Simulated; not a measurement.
# Ce4Ni4Sn4, r2SCAN: a self-consistent calculation at fixed positions

Program: an electronic-structure code (development build), plane waves with its own PAW datasets. The cell is disordered. It was generated, and needn't be a real material.

## Input

Lengths are in Å, energies in eV and positions fractional. Keys for the starting density, mixing and convergence are left out.

```yaml
crystal:
  lattice:
    - [6.924384, -1.052895, 0.642769]
    - [0.799149, 6.932514, -0.113123]
    - [0.688031, -0.466594, 6.010375]
  atoms:
    - { symbol: Ce, position: [0.439876, 0.862525, 0.329298] }
    - { symbol: Ce, position: [0.349529, 0.250899, 0.049524] }
    - { symbol: Ce, position: [0.931227, 0.967504, 0.161249] }
    - { symbol: Ce, position: [0.7429, 0.387963, 0.540694] }
    - { symbol: Ni, position: [0.247924, 0.435052, 0.558831] }
    - { symbol: Ni, position: [0.951558, 0.358211, 0.992451] }
    - { symbol: Ni, position: [0.65879, 0.556841, 0.016907] }
    - { symbol: Ni, position: [0.09678, 0.105503, 0.559362] }
    - { symbol: Sn, position: [0.674912, 0.977555, 0.692441] }
    - { symbol: Sn, position: [0.355335, 0.653204, 0.877362] }
    - { symbol: Sn, position: [0.000845, 0.763154, 0.685193] }
    - { symbol: Sn, position: [0.097884, 0.593664, 0.266172] }
kpoints:
  mp_grid: { grid: [3, 3, 3], shift: [0.5, 0.5, 0.5] }
magnetization:
  spin_polarized: false
scf:
  occupations: { method: fermi_dirac, width: 0.0247 }
  lower_state_search: standard
hamiltonian:
  pseudopotentials: { kind: paw }
  xc: r2scan
basis:
  ecutwfc: 500
```

## Result

- Free energy: -73893.5553 eV per cell, -6157.7963 eV per atom (its zero depends on the PAW datasets)
- Energy extrapolated to zero smearing: -73893.5316 eV per cell
- Valence electrons: 176
- k-points at the start of the run: 14
- Spin: not polarised

Electrons near each atom are the smooth valence density's integral over a sphere (radii in Å: Ce 1.40, Ni 1.38, Sn 1.40). The spheres may overlap, only waves up to 11 Å⁻¹ are summed, and the values aren't ionic charges.

| Atom | Electrons |
|---|---|
| Ce 1 | 9.35 |
| Ce 2 | 9.32 |
| Ce 3 | 9.35 |
| Ce 4 | 9.26 |
| Ni 5 | 17.49 |
| Ni 6 | 17.40 |
| Ni 7 | 17.48 |
| Ni 8 | 17.45 |
| Sn 9 | 12.39 |
| Sn 10 | 12.44 |
| Sn 11 | 12.45 |
| Sn 12 | 12.67 |

Long-wave Fourier components of the smooth valence density, as the integral over the cell of the density times exp(-iG·r), in electrons:

| h k l | d, Å | Re | Im |
|---|---|---|---|
| 0 1 0 | 6.956 | -24.6 | 0.00 |
| 1 0 0 | 6.870 | 24.1 | -11.0 |
| 0 0 1 | 5.912 | 0.88 | 13.4 |
| 1 0 1 | 5.039 | -14.1 | 21.8 |
| 1 -1 0 | 4.940 | 6.97 | 20.1 |
| 1 1 0 | 4.837 | 0.27 | -5.42 |
| 0 1 -1 | 4.677 | -24.3 | 0.90 |
| 0 1 1 | 4.350 | -22.4 | 8.72 |
| 1 -1 1 | 4.240 | -13.3 | 2.05 |
| 1 0 -1 | 4.075 | -8.43 | 22.6 |
| 1 1 1 | 3.938 | -4.49 | -18.4 |
| 1 1 -1 | 3.576 | 10.3 | -27.6 |
| 0 2 0 | 3.478 | 21.1 | 1.72 |
| 1 -1 -1 | 3.459 | 1.94 | -14.4 |

This state isn't known to be the ground state. Spin polarisation was switched off, and a magnetic state may lie much lower.
